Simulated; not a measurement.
# Cr4Na8F16, a composed functional: a self-consistent calculation at fixed positions

Program: an electronic-structure code (development build), plane waves with its own PAW datasets. The cell is strained, with displaced atoms. It was generated, and needn't be a real material.

## Input

Lengths are in Å, energies in eV and positions fractional. Keys for the starting density, mixing and convergence are left out.

```yaml
crystal:
  lattice:
    - [6.366856, 0.022094, -0.001443]
    - [0.031507, 9.393507, -0.039419]
    - [-0.269044, -0.024286, 5.517141]
  atoms:
    - { symbol: Cr, position: [0.993599, 0.003156, 0.994745] }
    - { symbol: Cr, position: [0.495695, 0.003412, 0.014291] }
    - { symbol: Cr, position: [0.001251, 0.501413, 0.50448] }
    - { symbol: Cr, position: [0.502052, 0.505905, 0.504541] }
    - { symbol: Na, position: [0.261544, 0.17639, 0.435465] }
    - { symbol: Na, position: [0.75765, 0.184863, 0.424945] }
    - { symbol: Na, position: [0.250642, 0.683939, 0.072102] }
    - { symbol: Na, position: [0.742961, 0.689799, 0.071383] }
    - { symbol: Na, position: [0.242831, 0.82138, 0.566953] }
    - { symbol: Na, position: [0.744443, 0.817328, 0.566868] }
    - { symbol: Na, position: [0.252146, 0.31199, 0.92858] }
    - { symbol: Na, position: [0.757963, 0.311518, 0.930538] }
    - { symbol: F, position: [0.275076, 0.450827, 0.258824] }
    - { symbol: F, position: [0.773366, 0.451572, 0.247195] }
    - { symbol: F, position: [0.219117, 0.947912, 0.251237] }
    - { symbol: F, position: [0.71628, 0.953741, 0.238237] }
    - { symbol: F, position: [0.235611, 0.548744, 0.72671] }
    - { symbol: F, position: [0.72047, 0.544944, 0.735763] }
    - { symbol: F, position: [0.278888, 0.053385, 0.767581] }
    - { symbol: F, position: [0.788609, 0.054983, 0.760909] }
    - { symbol: F, position: [0.001513, 0.191726, 0.14143] }
    - { symbol: F, position: [0.511745, 0.190288, 0.13202] }
    - { symbol: F, position: [0.49826, 0.690431, 0.357739] }
    - { symbol: F, position: [0.997406, 0.690365, 0.367966] }
    - { symbol: F, position: [0.498678, 0.811444, 0.872557] }
    - { symbol: F, position: [0.000959, 0.807667, 0.869299] }
    - { symbol: F, position: [0.003204, 0.304345, 0.634942] }
    - { symbol: F, position: [0.503316, 0.310564, 0.6354] }
kpoints:
  mp_grid: { grid: [3, 2, 3], shift: [0.5, 0.0, 0.0] }
magnetization:
  spin_polarized: false
scf:
  occupations: { method: fermi_dirac }
  lower_state_search: "off"
hamiltonian:
  pseudopotentials: { kind: paw }
  xc: { exchange: { pbe: 0.71, b88: 0.29 }, correlation: lyp }
basis:
  ecutwfc: 420
```

## Result

- Free energy: -38401.4489 eV per cell, -1371.4803 eV per atom (its zero depends on the PAW datasets)
- Energy extrapolated to zero smearing: -38400.8558 eV per cell
- Valence electrons: 240
- k-points at the start of the run: 10
- Spin: not polarised

Electrons near each atom are the smooth valence density's integral over a sphere (radii in Å: Cr 1.40, Na 1.40, F 0.96). The spheres may overlap, only waves up to 11 Å⁻¹ are summed, and the values aren't ionic charges.

| Atom | Electrons |
|---|---|
| Cr 1 | 13.85 |
| Cr 2 | 13.99 |
| Cr 3 | 13.67 |
| Cr 4 | 13.87 |
| Na 5 | 8.49 |
| Na 6 | 8.53 |
| Na 7 | 8.49 |
| Na 8 | 8.50 |
| Na 9 | 8.51 |
| Na 10 | 8.46 |
| Na 11 | 8.48 |
| Na 12 | 8.54 |
| F 13 | 6.72 |
| F 14 | 6.72 |
| F 15 | 6.73 |
| F 16 | 6.75 |
| F 17 | 6.74 |
| F 18 | 6.75 |
| F 19 | 6.74 |
| F 20 | 6.75 |
| F 21 | 6.76 |
| F 22 | 6.78 |
| F 23 | 6.77 |
| F 24 | 6.76 |
| F 25 | 6.76 |
| F 26 | 6.75 |
| F 27 | 6.75 |
| F 28 | 6.75 |

Long-wave Fourier components of the smooth valence density, as its integral over the cell times exp(-iG·r), in electrons:

| h k l | d, Å | Re | Im |
|---|---|---|---|
| 0 1 0 | 9.393 | 1.25 | -0.67 |
| 1 0 0 | 6.359 | -0.59 | 0.40 |
| 0 0 1 | 5.517 | -0.04 | -1.05 |
| 1 1 0 | 5.282 | 1.77 | -1.18 |
| 1 -1 0 | 5.250 | 0.03 | 0.91 |
| 0 1 -1 | 4.775 | 37.8 | 0.12 |
| 0 1 1 | 4.740 | 40.9 | -2.62 |
| 0 2 0 | 4.697 | 7.99 | -2.72 |
| 1 0 -1 | 4.272 | -1.59 | -0.18 |
| 1 0 1 | 4.070 | 0.26 | 3.27 |
| 1 1 -1 | 3.905 | -0.31 | -1.37 |
| 1 -1 -1 | 3.873 | -1.09 | -1.93 |
| 1 2 0 | 3.789 | -0.96 | -0.34 |
| 1 -2 0 | 3.766 | -0.81 | -1.88 |

This state isn't known to be the ground state.
